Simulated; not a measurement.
# Sr2CuO2Cl2, PBEsol +U: a self-consistent calculation at fixed positions

Program: an electronic-structure code (development build), plane waves with its own PAW datasets. The cell matches entry 2002194 of the Crystallography Open Database, at 1.031 times its volume per atom.

## Input

Lengths are in Å, energies in eV and positions fractional. Keys for the starting density, mixing and convergence are left out.

```yaml
crystal:
  lattice:
    - [0.0, 4.01566, 0.0]
    - [4.01566, 0.0, 0.0]
    - [2.00783, 2.00783, -7.888878]
  atoms:
    - { symbol: Sr, position: [0.3922, 0.3922, 0.2156] }
    - { symbol: Sr, position: [0.6078, 0.6078, 0.7844] }
    - { symbol: Cu, position: [0.0, 0.0, 0.0], spin: 1.0 }
    - { symbol: O, position: [0.5, 0.0, 0.0] }
    - { symbol: O, position: [0.0, 0.5, 0.0] }
    - { symbol: Cl, position: [0.1832, 0.1832, 0.6336] }
    - { symbol: Cl, position: [0.8168, 0.8168, 0.3664] }
kpoints:
  mp_grid: { grid: [5, 5, 3], shift: [0.5, 0.5, 0.0] }
magnetization:
  spin_polarized: true
scf:
  occupations: { method: fermi_dirac }
  lower_state_search: "off"
hamiltonian:
  pseudopotentials: { kind: paw }
  xc: pbesol
  hubbard:
    projectors: all-electron-ortho-atomic
    sites:
      - { l: d, u_eff: 5.44, site: 2 }
      - { l: p, u_eff: 6.39, site: 3 }
      - { l: p, u_eff: 6.39, site: 4 }
    double_counting: amf
basis:
  ecutwfc: 420
```

## Result

- Free energy: -16826.8979 eV per cell, -2403.8426 eV per atom (its zero depends on the PAW datasets)
- Energy extrapolated to zero smearing: -16826.8925 eV per cell
- Valence electrons: 65
- k-points at the start of the run: 24
- Spin: collinear
- Total spin moment of the cell: about -0.9 μB

Electrons near each atom are the smooth valence density's integral over a sphere (radii in Å: Sr 1.40, Cu 1.40, O 0.95, Cl 1.28). The spheres may overlap, only waves up to 11 Å⁻¹ are summed, and the values aren't ionic charges. The spin moments are the program's own, from other spheres that don't overlap.

| Atom | Electrons | Spin moment, μB |
|---|---|---|
| Sr 1 | 8.03 | 0.00 |
| Sr 2 | 8.03 | 0.00 |
| Cu 3 | 18.76 | -0.71 |
| O 4 | 5.65 | -0.09 |
| O 5 | 5.65 | -0.09 |
| Cl 6 | 6.22 | 0.00 |
| Cl 7 | 6.22 | 0.00 |

Long-wave Fourier components of the smooth valence density, as its integral over the cell times exp(-iG·r), in electrons:

| h k l | d, Å | Re | Im |
|---|---|---|---|
| 0 0 1 | 7.889 | 25.0 | 0.00 |
| 0 0 2 | 3.944 | 14.3 | 0.00 |
| 0 1 0 | 3.892 | 10.3 | 0.00 |
| 0 1 1 | 3.892 | 10.3 | 0.00 |
| 1 0 0 | 3.892 | 10.3 | 0.00 |
| 1 0 1 | 3.892 | 10.3 | 0.00 |
| 0 1 2 | 3.192 | 11.8 | 0.00 |
| 0 1 -1 | 3.192 | 11.8 | 0.00 |
| 1 0 2 | 3.192 | 11.8 | 0.00 |
| 1 0 -1 | 3.192 | 11.8 | 0.00 |
| 1 1 1 | 2.840 | 20.5 | 0.00 |
| 1 -1 0 | 2.840 | 20.5 | 0.00 |
| 1 1 0 | 2.672 | 3.15 | 0.00 |
| 1 1 2 | 2.672 | 3.15 | 0.00 |

This state isn't known to be the ground state.
